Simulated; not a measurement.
# AlHf4O8, PBE: a self-consistent calculation at fixed positions

Program: an electronic-structure code (development build), plane waves with its own PAW datasets. The cell is a crystal's, with a point defect. It was generated, and needn't be a real material.

## Input

Lengths are in Å, energies in eV and positions fractional. Keys for the starting density, mixing and convergence are left out.

```yaml
crystal:
  lattice:
    - [-0.15282, 4.345167, 4.385996]
    - [4.24088, -0.133726, 4.366903]
    - [4.198051, 4.283245, -0.090897]
  atoms:
    - { symbol: Al, position: [0.997393, 0.990428, 0.010815] }
    - { symbol: Hf, position: [0.615266, 0.617564, 0.640502] }
    - { symbol: Hf, position: [0.125842, 0.640581, 0.604067] }
    - { symbol: Hf, position: [0.635567, 0.608502, 0.132026] }
    - { symbol: Hf, position: [0.62338, 0.12949, 0.639517] }
    - { symbol: O, position: [0.366303, 0.384833, 0.380633] }
    - { symbol: O, position: [0.366352, 0.891043, 0.868889] }
    - { symbol: O, position: [0.368056, 0.378107, 0.870455] }
    - { symbol: O, position: [0.892997, 0.386823, 0.875306] }
    - { symbol: O, position: [0.886459, 0.391286, 0.366572] }
    - { symbol: O, position: [0.886125, 0.853551, 0.862611] }
    - { symbol: O, position: [0.374229, 0.865464, 0.366766] }
    - { symbol: O, position: [0.876355, 0.880178, 0.387496] }
kpoints:
  mp_grid: { grid: [4, 4, 4], shift: [0.5, 0.5, 0.0] }
magnetization:
  spin_polarized: false
scf:
  occupations: { method: fermi_dirac }
  lower_state_search: "off"
hamiltonian:
  pseudopotentials: { kind: paw }
  xc: pbe
basis:
  ecutwfc: 420
```

## Result

- Free energy: -67977.0989 eV per cell, -5229.0076 eV per atom (its zero depends on the PAW datasets)
- Energy extrapolated to zero smearing: -67977.0244 eV per cell
- Valence electrons: 155
- k-points at the start of the run: 32
- Spin: not polarised

Electrons near each atom are the smooth valence density's integral over a sphere (radii in Å: Al 1.40, Hf 1.40, O 0.95). The spheres may overlap, only waves up to 11 Å⁻¹ are summed, and the values aren't ionic charges.

| Atom | Electrons |
|---|---|
| Al 1 | 2.71 |
| Hf 2 | 24.35 |
| Hf 3 | 24.58 |
| Hf 4 | 24.42 |
| Hf 5 | 24.33 |
| O 6 | 5.68 |
| O 7 | 5.77 |
| O 8 | 5.69 |
| O 9 | 5.79 |
| O 10 | 5.64 |
| O 11 | 5.84 |
| O 12 | 5.69 |
| O 13 | 5.82 |

Long-wave Fourier components of the smooth valence density, as its integral over the cell times exp(-iG·r), in electrons:

| h k l | d, Å | Re | Im |
|---|---|---|---|
| 1 0 0 | 5.132 | -28.4 | 29.2 |
| 0 1 0 | 5.100 | -32.2 | 30.9 |
| 0 0 1 | 5.032 | -29.8 | 31.3 |
| 1 1 1 | 4.894 | -33.0 | -31.1 |
| 1 1 0 | 4.420 | 4.63 | 0.08 |
| 1 0 1 | 4.377 | -1.24 | -0.39 |
| 0 1 1 | 4.292 | 1.55 | -0.22 |
| 0 1 -1 | 3.137 | 0.20 | -6.09 |
| 1 -1 0 | 3.136 | 0.50 | -5.59 |
| 1 0 -1 | 3.120 | 0.50 | 6.58 |
| 2 1 1 | 3.084 | 0.39 | -5.42 |
| 1 2 1 | 3.040 | 0.97 | -0.54 |
| 1 1 2 | 2.997 | 0.16 | 1.28 |
| 1 -1 1 | 2.677 | 23.2 | -22.1 |

This state isn't known to be the ground state.
